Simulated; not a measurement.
# SmPd2Ga2I3O3, BLYP +U: a self-consistent calculation at fixed positions

Program: an electronic-structure code (development build), plane waves with its own PAW datasets. The cell is a stack of two films. It was generated, and needn't be a real material.

## Input

Lengths are in Å, energies in eV and positions fractional. Keys for the starting density, mixing and convergence are left out.

```yaml
crystal:
  lattice:
    - [4.137753, -0.008474, 0.004279]
    - [2.059523, 4.520289, -0.027522]
    - [0.013314, -0.083611, 12.72131]
  atoms:
    - { symbol: Sm, position: [0.754906, 0.678631, 0.33354], spin: 5.0 }
    - { symbol: Pd, position: [0.043343, 0.106903, 0.233221], spin: 1.0 }
    - { symbol: Pd, position: [0.613192, 0.970052, 0.053907], spin: 1.0 }
    - { symbol: Ga, position: [0.222406, 0.734013, 0.097602] }
    - { symbol: Ga, position: [0.436614, 0.315598, 0.185577] }
    - { symbol: I, position: [0.623435, 0.866745, 0.547122] }
    - { symbol: I, position: [0.973876, 0.190232, 0.741886] }
    - { symbol: I, position: [0.297966, 0.52391, 0.934973] }
    - { symbol: O, position: [0.965337, 0.184074, 0.454689] }
    - { symbol: O, position: [0.286354, 0.531027, 0.641666] }
    - { symbol: O, position: [0.633969, 0.858928, 0.838119] }
kpoints:
  mp_grid: { grid: [5, 4, 2], shift: [0.5, 0.5, 0.5] }
magnetization:
  spin_polarized: true
scf:
  occupations: { method: fermi_dirac }
hamiltonian:
  pseudopotentials: { kind: paw }
  xc: blyp
  hubbard:
    projectors: all-electron-ortho-atomic
    sites: [{ species: Sm, l: f, u: 4.77, j: 0.9 }]
basis:
  ecutwfc: 420
```

## Result

- Free energy: -54114.7394 eV per cell, -4919.5218 eV per atom (its zero depends on the PAW datasets)
- Energy extrapolated to zero smearing: -54114.6072 eV per cell
- Valence electrons: 147
- k-points at the start of the run: 20
- Spin: collinear
- Total spin moment of the cell: about 4.7 μB

Electrons near each atom are the smooth valence density's integral over a sphere (radii in Å: Sm 1.40, Pd 1.40, Ga 1.40, I 1.40, O 0.95). The spheres may overlap, only waves up to 11 Å⁻¹ are summed, and the values aren't ionic charges. The spin moments are the program's own, from other spheres that don't overlap.

| Atom | Electrons | Spin moment, μB |
|---|---|---|
| Sm 1 | 13.75 | 5.50 |
| Pd 2 | 17.53 | -0.02 |
| Pd 3 | 17.43 | -0.02 |
| Ga 4 | 12.86 | 0.00 |
| Ga 5 | 12.71 | 0.00 |
| I 6 | 14.91 | -0.13 |
| I 7 | 14.81 | -0.13 |
| I 8 | 15.14 | -0.04 |
| O 9 | 5.32 | -0.47 |
| O 10 | 5.23 | 0.87 |
| O 11 | 5.27 | -0.95 |

Eigenvalues of the Hubbard occupation matrices (spin up; spin down):

- Sm 1 4f: 0.00 0.61 0.99 0.99 1.00 1.00 1.00; 0.00 0.00 0.00 0.00 0.00 0.00 0.01

Long-wave Fourier components of the smooth valence density, as its integral over the cell times exp(-iG·r), in electrons:

| h k l | d, Å | Re | Im |
|---|---|---|---|
| 0 0 1 | 12.720 | 18.2 | -19.7 |
| 0 0 2 | 6.360 | -5.30 | -17.9 |
| 0 1 0 | 4.524 | 16.4 | 4.66 |
| 0 1 -1 | 4.280 | -3.35 | 7.47 |
| 0 1 1 | 4.245 | -2.04 | -6.02 |
| 0 0 3 | 4.240 | -4.41 | 3.03 |
| 1 0 0 | 3.769 | -4.30 | 0.75 |
| 1 1 0 | 3.757 | -4.08 | 4.35 |
| 0 1 -2 | 3.710 | 3.22 | 43.9 |
| 0 1 2 | 3.664 | -2.81 | 13.5 |
| 1 0 1 | 3.621 | -11.9 | -20.6 |
| 1 1 -1 | 3.607 | 11.1 | 25.2 |
| 1 0 -1 | 3.606 | -11.9 | -21.5 |
| 1 1 1 | 3.600 | 11.6 | 24.6 |

This state isn't known to be the ground state. An open f shell has many self-consistent states, and a run often ends in a higher one.
